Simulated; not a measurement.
# H2Be2Ce2, PBE +U: a self-consistent calculation at fixed positions

Program: an electronic-structure code (development build), plane waves with its own PAW datasets. The cell is a known structure type with other elements put in, at an estimated volume. It was generated, and needn't be a real material.

## Input

Lengths are in Å, energies in eV and positions fractional. Keys for the starting density, mixing and convergence are left out.

```yaml
crystal:
  lattice:
    - [1.70251758, 2.94884634, 0.0]
    - [-1.70251758, 2.94884634, 0.0]
    - [-1.70251758, 0.98294546, 8.32938653]
  atoms:
    - { symbol: H, position: [0.198, 0.604, 0.594] }
    - { symbol: H, position: [0.802, 0.396, 0.406] }
    - { symbol: Be, position: [0.3893, 0.2214, 0.1679] }
    - { symbol: Be, position: [0.6107, 0.7786, 0.8321] }
    - { symbol: Ce, position: [0.11723, 0.76554, 0.35169] }
    - { symbol: Ce, position: [0.88277, 0.23446, 0.64831] }
kpoints:
  mp_grid: { grid: [6, 6, 2], shift: [0.0, 0.5, 0.5] }
magnetization:
  spin_polarized: true
scf:
  occupations: { method: fermi_dirac }
hamiltonian:
  pseudopotentials: { kind: paw }
  xc: pbe
  hubbard:
    projectors: all-electron-ortho-atomic
    sites: [{ species: Ce, l: f, u_eff: 2.05 }]
basis:
  ecutwfc: 420
```

## Result

- Free energy: -13360.0510 eV per cell, -2226.6752 eV per atom (its zero depends on the PAW datasets)
- Energy extrapolated to zero smearing: -13359.9617 eV per cell
- Valence electrons: 30
- k-points at the start of the run: 21
- Spin: collinear, with every site's spin moment under 0.01 μB

Electrons near each atom are the smooth valence density's integral over a sphere (radii in Å: H 0.66, Be 1.31, Ce 1.40). The spheres may overlap, only waves up to 11 Å⁻¹ are summed, and the values aren't ionic charges.

| Atom | Electrons |
|---|---|
| H 1 | 0.82 |
| H 2 | 0.82 |
| Be 3 | 1.77 |
| Be 4 | 1.77 |
| Ce 5 | 9.86 |
| Ce 6 | 9.86 |

Long-wave Fourier components of the smooth valence density, as its integral over the cell times exp(-iG·r), in electrons:

| h k l | d, Å | Re | Im |
|---|---|---|---|
| 0 0 1 | 8.329 | -12.4 | 0.00 |
| 0 0 2 | 4.165 | -4.64 | 0.00 |
| 0 1 1 | 2.929 | 6.02 | 0.00 |
| 1 0 0 | 2.929 | 6.01 | 0.00 |
| 1 1 0 | 2.929 | 6.01 | 0.00 |
| 0 1 0 | 2.870 | -0.11 | 0.00 |
| 1 0 -1 | 2.870 | -0.11 | 0.00 |
| 1 1 1 | 2.870 | -0.11 | 0.00 |
| 0 0 3 | 2.776 | 6.89 | 0.00 |
| 0 1 2 | 2.667 | -7.19 | 0.00 |
| 1 0 1 | 2.667 | -7.19 | 0.00 |
| 1 1 -1 | 2.667 | -7.19 | 0.00 |
| 0 1 -1 | 2.540 | -3.66 | 0.00 |
| 1 0 -2 | 2.540 | -3.66 | 0.00 |

This state isn't known to be the ground state. An open f shell has many self-consistent states, and a run often ends in a higher one.
